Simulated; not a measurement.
# ZnYb, PBE: a self-consistent calculation at fixed positions

Program: an electronic-structure code (development build), plane waves with its own PAW datasets. The cell matches entry 1523386 of the Crystallography Open Database, at 1.026 times its volume per atom.

## Input

Lengths are in Å, energies in eV and positions fractional. Keys for the starting density, mixing and convergence are left out.

```yaml
crystal:
  lattice:
    - [3.659542, 0.0, 0.0]
    - [0.0, 3.659542, 0.0]
    - [0.0, 0.0, 3.659542]
  atoms:
    - { symbol: Zn, position: [0.5, 0.5, 0.5] }
    - { symbol: Yb, position: [0.0, 0.0, 0.0] }
kpoints:
  mp_grid: { grid: [5, 5, 5], shift: [0.0, 0.0, 0.0] }
magnetization:
  spin_polarized: false
scf:
  occupations: { method: fermi_dirac }
  lower_state_search: "off"
hamiltonian:
  pseudopotentials: { kind: paw }
  xc: pbe
basis:
  ecutwfc: 420
```

## Result

- Free energy: -17114.7467 eV per cell, -8557.3733 eV per atom (its zero depends on the PAW datasets)
- Energy extrapolated to zero smearing: -17114.6956 eV per cell
- Valence electrons: 36
- k-points at the start of the run: 10
- Spin: not polarised

Electrons near each atom are the smooth valence density's integral over a sphere (radii in Å: Zn 1.40, Yb 1.40). The spheres may overlap, only waves up to 11 Å⁻¹ are summed, and the values aren't ionic charges.

| Atom | Electrons |
|---|---|
| Zn 1 | 11.18 |
| Yb 2 | 21.97 |

Long-wave Fourier components of the smooth valence density, as its integral over the cell times exp(-iG·r), in electrons:

| h k l | d, Å | Re | Im |
|---|---|---|---|
| 0 0 1 | 3.659 | 8.85 | 0.00 |
| 0 1 0 | 3.659 | 8.85 | 0.00 |
| 1 0 0 | 3.659 | 8.85 | 0.00 |
| 0 1 1 | 2.588 | 22.6 | 0.00 |
| 0 1 -1 | 2.588 | 22.6 | 0.00 |
| 1 0 1 | 2.588 | 22.6 | 0.00 |
| 1 0 -1 | 2.588 | 22.6 | 0.00 |
| 1 1 0 | 2.588 | 22.6 | 0.00 |
| 1 -1 0 | 2.588 | 22.6 | 0.00 |
| 1 1 1 | 2.113 | 6.10 | 0.00 |
| 1 1 -1 | 2.113 | 6.10 | 0.00 |
| 1 -1 1 | 2.113 | 6.10 | 0.00 |
| 1 -1 -1 | 2.113 | 6.10 | 0.00 |
| 0 0 2 | 1.830 | 16.7 | 0.00 |

This state isn't known to be the ground state.
